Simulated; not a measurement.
# Cs2Cr2F8, r2SCAN +U: a self-consistent calculation at fixed positions

Program: an electronic-structure code (development build), plane waves with its own PAW datasets. The cell is a known structure type with other elements put in, at an estimated volume. It was generated, and needn't be a real material.

## Input

Lengths are in Å, energies in eV and positions fractional. Keys for the starting density, mixing and convergence are left out.

```yaml
crystal:
  lattice:
    - [3.72977255, 3.72977255, 0.0]
    - [3.72977255, -3.72977255, 0.0]
    - [0.0, 0.0, 6.42877576]
  atoms:
    - { symbol: Cs, position: [0.0, 0.5, 0.5] }
    - { symbol: Cs, position: [0.5, 0.0, 0.5] }
    - { symbol: Cr, position: [0.0, 0.0, 0.0], spin: 3.0 }
    - { symbol: Cr, position: [0.5, 0.5, 0.0], spin: 3.0 }
    - { symbol: F, position: [0.25, 0.25, 0.0] }
    - { symbol: F, position: [0.75, 0.75, 0.0] }
    - { symbol: F, position: [0.25, 0.75, 0.0] }
    - { symbol: F, position: [0.75, 0.25, 0.0] }
    - { symbol: F, position: [0.0, 0.0, 0.277] }
    - { symbol: F, position: [0.5, 0.5, 0.277] }
    - { symbol: F, position: [0.0, 0.0, 0.723] }
    - { symbol: F, position: [0.5, 0.5, 0.723] }
kpoints:
  mp_grid: { grid: [4, 4, 3], shift: [0.0, 0.0, 0.5] }
magnetization:
  spin_polarized: true
scf:
  occupations: { method: gaussian, width: 0.0224 }
hamiltonian:
  pseudopotentials: { kind: paw }
  xc: r2scan
  hubbard:
    projectors: all-electron-ortho-atomic
    sites: [{ species: Cr, l: d, u_eff: 1.6 }]
total_charge: 1
basis:
  ecutwfc: 500
```

## Result

- Free energy: -24632.6657 eV per cell, -2052.7221 eV per atom (its zero depends on the PAW datasets)
- Energy extrapolated to zero smearing: -24632.6648 eV per cell
- Valence electrons: 101
- k-points at the start of the run: 26 (the crystal's symmetry wasn't imposed)
- Spin: collinear
- Total spin moment of the cell: about 5.0 μB

Electrons near each atom are the smooth valence density's integral over a sphere (radii in Å: Cs 1.40, Cr 1.40, F 0.96). The spheres may overlap, only waves up to 11 Å⁻¹ are summed, and the values aren't ionic charges. The spin moments are the program's own, from other spheres that don't overlap.

| Atom | Electrons | Spin moment, μB |
|---|---|---|
| Cs 1 | 6.68 | 0.00 |
| Cs 2 | 6.68 | 0.00 |
| Cr 3 | 15.01 | 1.98 |
| Cr 4 | 15.01 | 1.98 |
| F 5 | 6.80 | 0.00 |
| F 6 | 6.80 | 0.00 |
| F 7 | 6.82 | 0.04 |
| F 8 | 6.82 | 0.04 |
| F 9 | 6.76 | 0.00 |
| F 10 | 6.76 | 0.00 |
| F 11 | 6.76 | 0.00 |
| F 12 | 6.76 | 0.00 |

Long-wave Fourier components of the smooth valence density, as its integral over the cell times exp(-iG·r), in electrons:

| h k l | d, Å | Re | Im |
|---|---|---|---|
| 0 0 1 | 6.429 | 33.0 | 0.00 |
| 1 1 0 | 3.730 | 36.1 | 0.00 |
| 1 -1 0 | 3.730 | 35.9 | 0.00 |
| 1 1 1 | 3.226 | 22.0 | 0.00 |
| 1 1 -1 | 3.226 | 22.0 | 0.00 |
| 1 -1 1 | 3.226 | 21.9 | 0.00 |
| 1 -1 -1 | 3.226 | 21.9 | 0.00 |
| 0 0 2 | 3.214 | 26.9 | 0.00 |
| 0 2 0 | 2.637 | 21.1 | 0.00 |
| 2 0 0 | 2.637 | 21.1 | 0.00 |
| 0 2 1 | 2.440 | -10.1 | 0.00 |
| 0 2 -1 | 2.440 | -10.1 | 0.00 |
| 2 0 1 | 2.440 | -10.1 | 0.00 |
| 2 0 -1 | 2.440 | -10.1 | 0.00 |

This state isn't known to be the ground state.
